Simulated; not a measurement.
# Rb, HSE06: a self-consistent calculation at fixed positions

Program: an electronic-structure code (development build), plane waves with its own PAW datasets. The cell is a known structure type with other elements put in, then strained and with its atoms displaced. It was generated, and needn't be a real material.

## Input

Lengths are in Å, energies in eV and positions fractional. Keys for the starting density, mixing and convergence are left out.

```yaml
crystal:
  lattice:
    - [-2.331829, 2.36592, 1.962842]
    - [2.298614, -2.368069, 1.925185]
    - [2.328781, 2.365022, -1.965447]
  atoms:
    - { symbol: Rb, position: [0.986728, 0.061154, 0.049809] }
kpoints:
  mp_grid: { grid: [4, 4, 3], shift: [0, 0, 0] }
magnetization:
  spin_polarized: false
scf:
  occupations: { method: fermi_dirac, width: 0.0117 }
hamiltonian:
  pseudopotentials: { kind: paw }
  xc: hse06
basis:
  ecutwfc: 420
```

## Result

The hybrid ran on the mesh above. Its free energy and density were then corrected to a 6×6×5 mesh, by adding the change that a PBE run showed between the two meshes.

- Free energy: -3269.0029 eV per cell, -3269.0029 eV per atom (its zero depends on the PAW datasets)
- Valence electrons: 9
- k-points at the start of the run: 26
- Spin: not polarised

Electrons near each atom are the smooth valence density's integral over a sphere (radii in Å: Rb 1.40). The spheres may overlap, only waves up to 11 Å⁻¹ are summed, and the values aren't ionic charges.

| Atom | Electrons |
|---|---|
| Rb 1 | 7.50 |

Long-wave Fourier components of the smooth valence density, as its integral over the cell times exp(-iG·r), in electrons:

| h k l | d, Å | Re | Im |
|---|---|---|---|
| 1 -1 0 | 3.310 | 4.13 | 2.09 |
| 0 0 1 | 3.306 | 4.36 | -1.41 |
| 0 1 -1 | 3.005 | 4.13 | -0.29 |
| 1 0 -1 | 3.002 | 3.79 | 1.59 |
| 1 0 0 | 3.002 | 4.14 | 0.35 |
| 0 1 0 | 2.951 | 3.76 | -1.52 |
| 1 -1 1 | 2.365 | 2.79 | 0.44 |
| 1 -1 -1 | 2.313 | 1.92 | 1.90 |
| 1 1 -1 | 1.944 | 1.69 | 0.02 |
| 0 1 -2 | 1.858 | 1.41 | 0.35 |
| 2 -1 0 | 1.858 | 1.23 | 0.75 |
| 1 -2 1 | 1.847 | 1.20 | 0.72 |
| 2 -1 -1 | 1.845 | 0.91 | 1.07 |
| 1 0 -2 | 1.844 | 1.07 | 0.92 |

This state isn't known to be the ground state.
